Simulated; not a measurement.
# Bi2YIF4, r2SCAN: a self-consistent calculation at fixed positions

Program: an electronic-structure code (development build), plane waves with its own PAW datasets. The cell is a known structure type with other elements put in, then strained and with its atoms displaced. It was generated, and needn't be a real material.

## Input

Lengths are in Å, energies in eV and positions fractional. Keys for the starting density, mixing and convergence are left out.

```yaml
crystal:
  lattice:
    - [3.946471, -0.04176, -0.040769]
    - [-0.04176, 4.034804, 0.181435]
    - [-0.099912, 0.444639, 9.827825]
  atoms:
    - { symbol: Bi, position: [0.470162, 0.496052, 0.730718] }
    - { symbol: Bi, position: [0.506259, 0.534516, 0.249099] }
    - { symbol: "Y", position: [0.983125, 0.011405, 0.982785] }
    - { symbol: I, position: [0.043238, 0.9746, 0.486186] }
    - { symbol: F, position: [0.478457, 0.007937, 0.837003] }
    - { symbol: F, position: [0.021366, 0.556437, 0.85383] }
    - { symbol: F, position: [0.517407, 0.999147, 0.166604] }
    - { symbol: F, position: [0.000977, 0.510478, 0.123114] }
kpoints:
  mp_grid: { grid: [5, 5, 2], shift: [0.5, 0.0, 0.5] }
magnetization:
  spin_polarized: false
scf:
  occupations: { method: fermi_dirac, width: 0.0488 }
  lower_state_search: "off"
hamiltonian:
  pseudopotentials: { kind: paw }
  xc: r2scan
total_charge: -1
basis:
  ecutwfc: 500
```

## Result

- Free energy: -39438.1201 eV per cell, -4929.7650 eV per atom (its zero depends on the PAW datasets)
- Energy extrapolated to zero smearing: -39438.1033 eV per cell
- Valence electrons: 87
- k-points at the start of the run: 25
- Spin: not polarised

Electrons near each atom are the smooth valence density's integral over a sphere (radii in Å: Bi 1.40, Y 1.40, I 1.40, F 0.96). The spheres may overlap, only waves up to 11 Å⁻¹ are summed, and the values aren't ionic charges.

| Atom | Electrons |
|---|---|
| Bi 1 | 12.90 |
| Bi 2 | 12.99 |
| Y 3 | 8.82 |
| I 4 | 15.14 |
| F 5 | 6.81 |
| F 6 | 6.81 |
| F 7 | 6.84 |
| F 8 | 6.79 |

Long-wave Fourier components of the smooth valence density, as its integral over the cell times exp(-iG·r), in electrons:

| h k l | d, Å | Re | Im |
|---|---|---|---|
| 0 0 1 | 9.797 | 8.24 | 0.19 |
| 0 0 2 | 4.898 | -8.72 | 1.14 |
| 0 1 0 | 4.022 | -0.90 | 5.63 |
| 1 0 0 | 3.945 | -1.24 | -5.04 |
| 0 1 1 | 3.844 | -4.53 | -1.73 |
| 1 0 -1 | 3.684 | -5.93 | 2.94 |
| 1 0 1 | 3.636 | 1.27 | 4.00 |
| 0 1 -1 | 3.609 | -7.28 | -0.07 |
| 0 0 3 | 3.265 | -22.3 | -2.07 |
| 0 1 2 | 3.255 | 26.9 | 5.18 |
| 1 0 -2 | 3.102 | 33.0 | -5.37 |
| 1 0 2 | 3.044 | 36.0 | 3.66 |
| 0 1 -2 | 2.980 | 27.5 | -6.06 |
| 1 -1 0 | 2.844 | 7.45 | -2.52 |

This state isn't known to be the ground state.
